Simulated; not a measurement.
# Cd7Pd7, PBE: a self-consistent calculation at fixed positions

Program: an electronic-structure code (development build), plane waves with its own PAW datasets. The cell is a slab in vacuum. It was generated, and needn't be a real material.

## Input

Lengths are in Å, energies in eV and positions fractional. Keys for the starting density, mixing and convergence are left out.

```yaml
crystal:
  lattice:
    - [3.079167, 0.0, 0.0]
    - [0.04729, -3.06289, 0.0]
    - [0.0, 0.0, 37.476149]
  atoms:
    - { symbol: Cd, position: [0.070013, 0.022887, 0.019587] }
    - { symbol: Cd, position: [0.921708, 0.96623, 0.123744] }
    - { symbol: Cd, position: [0.958329, 0.002876, 0.217593] }
    - { symbol: Cd, position: [0.008483, 0.861806, 0.322345] }
    - { symbol: Cd, position: [0.970629, 0.84079, 0.423409] }
    - { symbol: Cd, position: [0.991611, 0.71984, 0.516045] }
    - { symbol: Cd, position: [0.968531, 0.782682, 0.608685] }
    - { symbol: Pd, position: [0.489758, 0.444975, 0.078634] }
    - { symbol: Pd, position: [0.484731, 0.479426, 0.169048] }
    - { symbol: Pd, position: [0.488007, 0.372535, 0.263121] }
    - { symbol: Pd, position: [0.541442, 0.329647, 0.370964] }
    - { symbol: Pd, position: [0.450878, 0.363176, 0.460552] }
    - { symbol: Pd, position: [0.488691, 0.25813, 0.567607] }
    - { symbol: Pd, position: [0.514578, 0.226918, 0.663871] }
kpoints:
  mp_grid: { grid: [6, 6, 1], shift: [0.5, 0.5, 0.0] }
magnetization:
  spin_polarized: false
scf:
  occupations: { method: fermi_dirac }
  lower_state_search: "off"
hamiltonian:
  pseudopotentials: { kind: paw }
  xc: pbe
basis:
  ecutwfc: 420
```

## Result

- Free energy: -106593.4835 eV per cell, -7613.8203 eV per atom (its zero depends on the PAW datasets)
- Energy extrapolated to zero smearing: -106593.4237 eV per cell
- Valence electrons: 266
- k-points at the start of the run: 18
- Spin: not polarised

Electrons near each atom are the smooth valence density's integral over a sphere (radii in Å: Cd 1.40, Pd 1.40). The spheres may overlap, only waves up to 11 Å⁻¹ are summed, and the values aren't ionic charges.

| Atom | Electrons |
|---|---|
| Cd 1 | 18.63 |
| Cd 2 | 19.00 |
| Cd 3 | 18.97 |
| Cd 4 | 18.76 |
| Cd 5 | 19.07 |
| Cd 6 | 18.78 |
| Cd 7 | 18.92 |
| Pd 8 | 17.23 |
| Pd 9 | 17.33 |
| Pd 10 | 17.25 |
| Pd 11 | 17.22 |
| Pd 12 | 17.45 |
| Pd 13 | 17.37 |
| Pd 14 | 17.00 |

Long-wave Fourier components of the smooth valence density, as its integral over the cell times exp(-iG·r), in electrons:

| h k l | d, Å | Re | Im |
|---|---|---|---|
| 0 0 1 | 37.476 | -56.0 | -85.2 |
| 0 0 2 | 18.738 | 24.9 | -53.8 |
| 0 0 3 | 12.492 | 1.62 | -2.67 |
| 0 0 4 | 9.369 | -18.1 | -7.58 |
| 0 0 5 | 7.495 | 14.7 | -19.8 |
| 0 0 6 | 6.246 | 2.15 | 1.38 |
| 0 0 7 | 5.354 | 3.24 | -4.99 |
| 0 0 8 | 4.684 | 1.73 | -2.62 |
| 0 0 9 | 4.164 | 26.8 | -11.0 |
| 0 0 10 | 3.748 | -1.62 | -14.9 |
| 0 0 11 | 3.407 | -4.92 | -0.29 |
| 0 0 12 | 3.123 | 21.4 | -24.6 |
| 1 0 0 | 3.079 | 9.66 | 6.31 |
| 1 0 1 | 3.068 | 6.71 | -12.4 |

This state isn't known to be the ground state.
